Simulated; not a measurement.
# SrF6Cr, HSE06: a self-consistent calculation at fixed positions

Program: an electronic-structure code (development build), plane waves with its own PAW datasets. The cell matches entry 1525279 of the Crystallography Open Database, at 0.972 times its volume per atom.

## Input

Lengths are in Å, energies in eV and positions fractional. Keys for the starting density, mixing and convergence are left out.

```yaml
crystal:
  lattice:
    - [3.520873, 2.032775, 2.266027]
    - [-3.520873, 2.032775, 2.266027]
    - [0.0, -4.06555, 2.266027]
  atoms:
    - { symbol: Sr, position: [0.5, 0.5, 0.5] }
    - { symbol: F, position: [0.263, 0.888, 0.263] }
    - { symbol: F, position: [0.263, 0.263, 0.888] }
    - { symbol: F, position: [0.888, 0.263, 0.263] }
    - { symbol: F, position: [0.737, 0.112, 0.737] }
    - { symbol: F, position: [0.112, 0.737, 0.737] }
    - { symbol: F, position: [0.737, 0.737, 0.112] }
    - { symbol: Cr, position: [0.0, 0.0, 0.0] }
kpoints:
  mp_grid: { grid: [2, 2, 2], shift: [0, 0, 0] }
magnetization:
  spin_polarized: false
scf:
  occupations: { method: fermi_dirac, width: 0.0149 }
hamiltonian:
  pseudopotentials: { kind: paw }
  xc: hse06
basis:
  ecutwfc: 420
```

## Result

The hybrid ran on the mesh above. Its free energy and density were then corrected to a 4×4×4 mesh, by adding the change that a PBE run showed between the two meshes.

- Free energy: -11778.0718 eV per cell, -1472.2590 eV per atom (its zero depends on the PAW datasets)
- Valence electrons: 66
- k-points at the start of the run: 4
- Spin: not polarised

Electrons near each atom are the smooth valence density's integral over a sphere (radii in Å: Sr 1.40, F 0.96, Cr 1.40). The spheres may overlap, only waves up to 11 Å⁻¹ are summed, and the values aren't ionic charges.

| Atom | Electrons |
|---|---|
| Sr 1 | 7.92 |
| F 2 | 6.79 |
| F 3 | 6.79 |
| F 4 | 6.79 |
| F 5 | 6.79 |
| F 6 | 6.79 |
| F 7 | 6.79 |
| Cr 8 | 15.83 |

Long-wave Fourier components of the smooth valence density, as its integral over the cell times exp(-iG·r), in electrons:

| h k l | d, Å | Re | Im |
|---|---|---|---|
| 0 0 1 | 4.540 | 12.1 | 0.00 |
| 0 1 0 | 4.540 | 12.1 | 0.00 |
| 1 0 0 | 4.540 | 12.1 | 0.00 |
| 1 -1 0 | 3.521 | 10.5 | 0.00 |
| 0 1 -1 | 3.521 | 10.5 | 0.00 |
| 1 0 -1 | 3.521 | 10.5 | 0.00 |
| 0 1 1 | 2.969 | 15.4 | 0.00 |
| 1 0 1 | 2.969 | 15.4 | 0.00 |
| 1 1 0 | 2.969 | 15.4 | 0.00 |
| 1 -1 1 | 2.782 | 13.7 | 0.00 |
| 1 -1 -1 | 2.782 | 13.7 | 0.00 |
| 1 1 -1 | 2.782 | 13.7 | 0.00 |
| 0 0 2 | 2.270 | -6.06 | 0.00 |
| 0 2 0 | 2.270 | -6.06 | 0.00 |

A later search on this cell and these settings reached a state 47 meV per atom lower, so the state above isn't the ground state.
